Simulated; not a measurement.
# Sr4V2Ni2O12, PBE +U: a self-consistent calculation at fixed positions

Program: an electronic-structure code (development build), plane waves with its own PAW datasets. The cell is a known structure type with other elements put in, at an estimated volume. It was generated, and needn't be a real material.

## Input

Lengths are in Å, energies in eV and positions fractional. Keys for the starting density, mixing and convergence are left out.

```yaml
crystal:
  lattice:
    - [2.7042817, 8.1176726, -3.84992043]
    - [5.4114781, 0.0, 0.0]
    - [-2.70711826, 2.70786696, 3.84992043]
  atoms:
    - { symbol: Sr, position: [0.37567, 0.7515, 0.87587] }
    - { symbol: Sr, position: [0.87567, 0.7515, 0.37587] }
    - { symbol: Sr, position: [0.12433, 0.2485, 0.62413] }
    - { symbol: Sr, position: [0.62433, 0.2485, 0.12413] }
    - { symbol: V, position: [0.0, 0.0, 0.0], spin: 2.0 }
    - { symbol: V, position: [0.5, 0.0, 0.5], spin: 2.0 }
    - { symbol: Ni, position: [0.25, 0.5, 0.25], spin: 2.0 }
    - { symbol: Ni, position: [0.75, 0.5, 0.75], spin: -2.0 }
    - { symbol: O, position: [0.36877, 0.2408, 0.86271] }
    - { symbol: O, position: [0.86877, 0.2408, 0.36271] }
    - { symbol: O, position: [0.13123, 0.7592, 0.63729] }
    - { symbol: O, position: [0.63123, 0.7592, 0.13729] }
    - { symbol: O, position: [0.11708, 0.25862, 0.10172] }
    - { symbol: O, position: [0.61708, 0.25862, 0.60172] }
    - { symbol: O, position: [0.38292, 0.74138, 0.39828] }
    - { symbol: O, position: [0.88292, 0.74138, 0.89828] }
    - { symbol: O, position: [0.14163, 0.77728, 0.12523] }
    - { symbol: O, position: [0.64163, 0.77728, 0.62523] }
    - { symbol: O, position: [0.35837, 0.22272, 0.37477] }
    - { symbol: O, position: [0.85837, 0.22272, 0.87477] }
kpoints:
  mp_grid: { grid: [2, 4, 4], shift: [0.0, 0.0, 0.5] }
magnetization:
  spin_polarized: true
scf:
  occupations: { method: fermi_dirac }
hamiltonian:
  pseudopotentials: { kind: paw }
  xc: pbe
  hubbard:
    projectors: all-electron-ortho-atomic
    sites:
      - { species: Ni, l: d, u: 3.17, j: 0.99 }
      - { species: V, l: d, u: 2.82, j: 0.47 }
basis:
  ecutwfc: 420
```

## Result

- Free energy: -38497.9482 eV per cell, -1924.8974 eV per atom (its zero depends on the PAW datasets)
- Energy extrapolated to zero smearing: -38497.8851 eV per cell
- Valence electrons: 174
- k-points at the start of the run: 16
- Spin: collinear
- Total spin moment of the cell: about -2.0 μB

Electrons near each atom are the smooth valence density's integral over a sphere (radii in Å: Sr 1.40, V 1.40, Ni 1.38, O 0.95). The spheres may overlap, only waves up to 11 Å⁻¹ are summed, and the values aren't ionic charges. The spin moments are the program's own, from other spheres that don't overlap.

| Atom | Electrons | Spin moment, μB |
|---|---|---|
| Sr 1 | 8.10 | 0.00 |
| Sr 2 | 8.10 | 0.00 |
| Sr 3 | 8.10 | 0.00 |
| Sr 4 | 8.10 | 0.00 |
| V 5 | 13.63 | -0.15 |
| V 6 | 13.63 | -0.15 |
| Ni 7 | 18.35 | -1.12 |
| Ni 8 | 18.35 | -1.12 |
| O 9 | 5.69 | 0.05 |
| O 10 | 5.69 | 0.05 |
| O 11 | 5.69 | 0.05 |
| O 12 | 5.69 | 0.05 |
| O 13 | 5.70 | 0.05 |
| O 14 | 5.70 | 0.05 |
| O 15 | 5.70 | 0.05 |
| O 16 | 5.70 | 0.05 |
| O 17 | 5.70 | 0.04 |
| O 18 | 5.70 | 0.04 |
| O 19 | 5.70 | 0.04 |
| O 20 | 5.70 | 0.04 |

Long-wave Fourier components of the smooth valence density, as its integral over the cell times exp(-iG·r), in electrons:

| h k l | d, Å | Re | Im |
|---|---|---|---|
| 1 0 1 | 4.429 | -6.50 | 0.00 |
| 1 1 -1 | 4.428 | -8.68 | 0.00 |
| 2 0 0 | 4.427 | -14.4 | 0.00 |
| 0 1 0 | 4.427 | -6.65 | 0.00 |
| 1 0 -1 | 3.850 | 44.6 | 0.00 |
| 1 -1 1 | 3.828 | 44.0 | 0.00 |
| 2 1 0 | 3.826 | 43.1 | 0.00 |
| 0 1 -2 | 2.715 | 39.4 | 0.00 |
| 1 1 1 | 2.714 | 39.8 | 0.00 |
| 2 -1 0 | 2.714 | 39.8 | 0.00 |
| 3 1 -1 | 2.714 | 38.2 | 0.00 |
| 3 0 1 | 2.706 | 41.2 | 0.00 |
| 1 2 -1 | 2.706 | 41.9 | 0.00 |
| 0 0 2 | 2.319 | -8.21 | 0.00 |

This state isn't known to be the ground state.
